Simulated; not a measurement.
# S8Gd4Cr2K2, r2SCAN: a self-consistent calculation at fixed positions

Program: an electronic-structure code (development build), plane waves with its own PAW datasets. The cell is a known structure type with other elements put in, at an estimated volume. It was generated, and needn't be a real material.

## Input

Lengths are in Å, energies in eV and positions fractional. Keys for the starting density, mixing and convergence are left out.

```yaml
crystal:
  lattice:
    - [3.98569816, 0.0, 0.0]
    - [1.99284908, -6.74262654, 0.0]
    - [0.0, 0.0, -13.702287]
  atoms:
    - { symbol: S, position: [0.26364, 0.47272, 0.38732] }
    - { symbol: S, position: [0.73636, 0.52728, 0.88732] }
    - { symbol: S, position: [0.73636, 0.52728, 0.61268] }
    - { symbol: S, position: [0.26364, 0.47272, 0.11268] }
    - { symbol: Gd, position: [0.3658, 0.2684, 0.93746] }
    - { symbol: Gd, position: [0.6342, 0.7316, 0.43746] }
    - { symbol: Gd, position: [0.6342, 0.7316, 0.06254] }
    - { symbol: Gd, position: [0.3658, 0.2684, 0.56254] }
    - { symbol: S, position: [0.43168, 0.13664, 0.75] }
    - { symbol: S, position: [0.56832, 0.86336, 0.25] }
    - { symbol: S, position: [0.0, 0.0, 0.0] }
    - { symbol: S, position: [0.0, 0.0, 0.5] }
    - { symbol: Cr, position: [0.83785, 0.3243, 0.75] }
    - { symbol: Cr, position: [0.16215, 0.6757, 0.25] }
    - { symbol: K, position: [0.10861, 0.78278, 0.75] }
    - { symbol: K, position: [0.89139, 0.21722, 0.25] }
kpoints:
  mp_grid: { grid: [5, 3, 2], shift: [0.0, 0.0, 0.5] }
magnetization:
  spin_polarized: false
scf:
  occupations: { method: gaussian, width: 0.0503 }
  lower_state_search: standard
hamiltonian:
  pseudopotentials: { kind: paw }
  xc: r2scan
total_charge: -2
basis:
  ecutwfc: 500
```

## Result

- Free energy: -54456.9972 eV per cell, -3403.5623 eV per atom (its zero depends on the PAW datasets)
- Energy extrapolated to zero smearing: -54456.9884 eV per cell
- Valence electrons: 168
- k-points at the start of the run: 8
- Spin: not polarised

Electrons near each atom are the smooth valence density's integral over a sphere (radii in Å: S 1.32, Gd 1.40, Cr 1.40, K 1.40). The spheres may overlap, only waves up to 11 Å⁻¹ are summed, and the values aren't ionic charges.

| Atom | Electrons |
|---|---|
| S 1 | 5.55 |
| S 2 | 5.55 |
| S 3 | 5.55 |
| S 4 | 5.55 |
| Gd 5 | 15.98 |
| Gd 6 | 15.98 |
| Gd 7 | 15.98 |
| Gd 8 | 15.98 |
| S 9 | 5.58 |
| S 10 | 5.58 |
| S 11 | 5.44 |
| S 12 | 5.44 |
| Cr 13 | 13.58 |
| Cr 14 | 13.58 |
| K 15 | 7.87 |
| K 16 | 7.87 |

Long-wave Fourier components of the smooth valence density, as its integral over the cell times exp(-iG·r), in electrons:

| h k l | d, Å | Re | Im |
|---|---|---|---|
| 0 0 2 | 6.851 | 6.99 | 0.00 |
| 0 1 0 | 6.743 | -18.9 | 0.00 |
| 0 1 1 | 6.050 | 36.3 | 0.00 |
| 0 1 -1 | 6.050 | -36.3 | 0.00 |
| 0 1 2 | 4.806 | 3.60 | 0.00 |
| 0 1 -2 | 4.806 | 3.60 | 0.00 |
| 1 0 0 | 3.822 | -13.1 | 0.00 |
| 1 1 0 | 3.822 | -13.1 | 0.00 |
| 0 1 3 | 3.781 | 30.8 | 0.00 |
| 0 1 -3 | 3.781 | -30.8 | 0.00 |
| 1 0 1 | 3.682 | -2.82 | 0.00 |
| 1 0 -1 | 3.682 | 2.82 | 0.00 |
| 1 1 1 | 3.682 | 2.82 | 0.00 |
| 1 1 -1 | 3.682 | -2.82 | 0.00 |

This state isn't known to be the ground state.
